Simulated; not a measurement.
# ThCl6Cs2, a composed functional: a self-consistent calculation at fixed positions

Program: an electronic-structure code (development build), plane waves with its own PAW datasets. The cell matches entry 2310668 of the Crystallography Open Database, at 1.028 times its volume per atom.

## Input

Lengths are in Å, energies in eV and positions fractional. Keys for the starting density, mixing and convergence are left out.

```yaml
crystal:
  lattice:
    - [7.683822, 0.0, 0.0]
    - [-3.841911, 6.654388, 0.0]
    - [0.0, 0.0, 6.09337]
  atoms:
    - { symbol: Th, position: [0.0, 0.0, 0.0] }
    - { symbol: Cl, position: [0.178, 0.822, 0.256] }
    - { symbol: Cl, position: [0.178, 0.356, 0.256] }
    - { symbol: Cl, position: [0.644, 0.822, 0.256] }
    - { symbol: Cl, position: [0.822, 0.178, 0.744] }
    - { symbol: Cl, position: [0.356, 0.178, 0.744] }
    - { symbol: Cl, position: [0.822, 0.644, 0.744] }
    - { symbol: Cs, position: [0.3333, 0.6667, 0.75] }
    - { symbol: Cs, position: [0.6667, 0.3333, 0.25] }
kpoints:
  mp_grid: { grid: [2, 2, 2], shift: [0, 0, 0] }
magnetization:
  spin_polarized: false
scf:
  occupations: { method: gaussian, width: 0.1177 }
hamiltonian:
  pseudopotentials: { kind: paw }
  xc:
    exchange: pbe
    correlation: pbe
    exx: [{ coeff: 0.164, omega: 0.42 }, { coeff: 0.112 }]
basis:
  ecutwfc: 420
```

## Result

The hybrid ran on the mesh above. Its free energy and density were then corrected to a 3×3×3 mesh, by adding the change that a PBE run showed between the two meshes.

- Free energy: -31080.0925 eV per cell, -3453.3436 eV per atom (its zero depends on the PAW datasets)
- Valence electrons: 72
- k-points at the start of the run: 6
- Spin: not polarised

Electrons near each atom are the smooth valence density's integral over a sphere (radii in Å: Th 1.40, Cl 1.28, Cs 1.40). The spheres may overlap, only waves up to 11 Å⁻¹ are summed, and the values aren't ionic charges.

| Atom | Electrons |
|---|---|
| Th 1 | 8.29 |
| Cl 2 | 6.21 |
| Cl 3 | 6.21 |
| Cl 4 | 6.21 |
| Cl 5 | 6.21 |
| Cl 6 | 6.21 |
| Cl 7 | 6.21 |
| Cs 8 | 6.68 |
| Cs 9 | 6.68 |

Long-wave Fourier components of the smooth valence density, as its integral over the cell times exp(-iG·r), in electrons:

| h k l | d, Å | Re | Im |
|---|---|---|---|
| 1 0 0 | 6.654 | 5.22 | 0.00 |
| 0 1 0 | 6.654 | 5.22 | 0.00 |
| 1 -1 0 | 6.654 | 5.21 | 0.00 |
| 0 0 1 | 6.093 | 7.15 | 0.00 |
| 0 1 1 | 4.494 | 7.97 | 0.00 |
| 0 1 -1 | 4.494 | 5.00 | 0.00 |
| 1 0 1 | 4.494 | 5.00 | 0.00 |
| 1 0 -1 | 4.494 | 7.97 | 0.00 |
| 1 -1 1 | 4.494 | 7.98 | 0.00 |
| 1 -1 -1 | 4.494 | 5.00 | 0.00 |
| 1 1 0 | 3.842 | 5.43 | 0.00 |
| 2 -1 0 | 3.842 | 5.43 | 0.00 |
| 1 -2 0 | 3.842 | 5.43 | 0.00 |
| 2 0 0 | 3.327 | -11.1 | 0.00 |

This state isn't known to be the ground state.
